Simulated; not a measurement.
# LuO8V2Rb3, a composed functional: a self-consistent calculation at fixed positions

Program: an electronic-structure code (development build), plane waves with its own PAW datasets. The cell is a known structure type with other elements put in, at an estimated volume. It was generated, and needn't be a real material.

## Input

Lengths are in Å, energies in eV and positions fractional. Keys for the starting density, mixing and convergence are left out.

```yaml
crystal:
  lattice:
    - [6.086316, 0.0, 0.0]
    - [-3.043158, 5.270906, 0.0]
    - [0.0, 0.0, 7.877388]
  atoms:
    - { symbol: Lu, position: [0.0, 0.0, 0.5] }
    - { symbol: O, position: [0.6667, 0.3333, 0.036] }
    - { symbol: O, position: [0.3333, 0.6667, 0.964] }
    - { symbol: V, position: [0.6667, 0.3333, 0.2541] }
    - { symbol: V, position: [0.3333, 0.6667, 0.7459] }
    - { symbol: Rb, position: [0.0, 0.0, 0.0] }
    - { symbol: O, position: [0.3485, 0.1743, 0.3298] }
    - { symbol: O, position: [0.8257, 0.1742, 0.3298] }
    - { symbol: O, position: [0.8258, 0.6515, 0.3298] }
    - { symbol: O, position: [0.1743, 0.3485, 0.6702] }
    - { symbol: O, position: [0.1742, 0.8257, 0.6702] }
    - { symbol: O, position: [0.6515, 0.8258, 0.6702] }
    - { symbol: Rb, position: [0.6667, 0.3333, 0.7058] }
    - { symbol: Rb, position: [0.3333, 0.6667, 0.2942] }
kpoints:
  mp_grid: { grid: [4, 4, 3], shift: [0.0, 0.0, 0.0] }
magnetization:
  spin_polarized: false
scf:
  occupations: { method: fermi_dirac }
  lower_state_search: "off"
hamiltonian:
  pseudopotentials: { kind: paw }
  xc: { exchange: r2scan, correlation: pbe }
basis:
  ecutwfc: 500
```

## Result

- Free energy: -34974.3383 eV per cell, -2498.1670 eV per atom (its zero depends on the PAW datasets)
- Energy extrapolated to zero smearing: -34974.3383 eV per cell
- Valence electrons: 126
- k-points at the start of the run: 17
- Spin: not polarised

Electrons near each atom are the smooth valence density's integral over a sphere (radii in Å: Lu 1.40, O 0.95, V 1.40, Rb 1.40). The spheres may overlap, only waves up to 11 Å⁻¹ are summed, and the values aren't ionic charges.

| Atom | Electrons |
|---|---|
| Lu 1 | 22.85 |
| O 2 | 5.67 |
| O 3 | 5.67 |
| V 4 | 14.11 |
| V 5 | 14.11 |
| Rb 6 | 7.45 |
| O 7 | 5.73 |
| O 8 | 5.73 |
| O 9 | 5.73 |
| O 10 | 5.73 |
| O 11 | 5.73 |
| O 12 | 5.73 |
| Rb 13 | 7.51 |
| Rb 14 | 7.51 |

Long-wave Fourier components of the smooth valence density, as its integral over the cell times exp(-iG·r), in electrons:

| h k l | d, Å | Re | Im |
|---|---|---|---|
| 0 0 1 | 7.877 | -25.7 | 0.00 |
| 0 1 0 | 5.271 | 8.83 | 0.00 |
| 1 0 0 | 5.271 | 8.83 | 0.00 |
| 1 -1 0 | 5.271 | 8.81 | 0.00 |
| 0 1 1 | 4.381 | -37.9 | 0.00 |
| 0 1 -1 | 4.381 | -0.86 | 0.00 |
| 1 0 1 | 4.381 | -0.86 | 0.00 |
| 1 0 -1 | 4.381 | -37.9 | 0.00 |
| 1 -1 1 | 4.381 | -37.9 | 0.00 |
| 1 -1 -1 | 4.381 | -0.87 | 0.00 |
| 0 0 2 | 3.939 | -10.8 | 0.00 |
| 0 1 2 | 3.155 | 29.0 | 0.00 |
| 0 1 -2 | 3.155 | 27.5 | 0.00 |
| 1 0 2 | 3.155 | 27.5 | 0.00 |

This state isn't known to be the ground state.
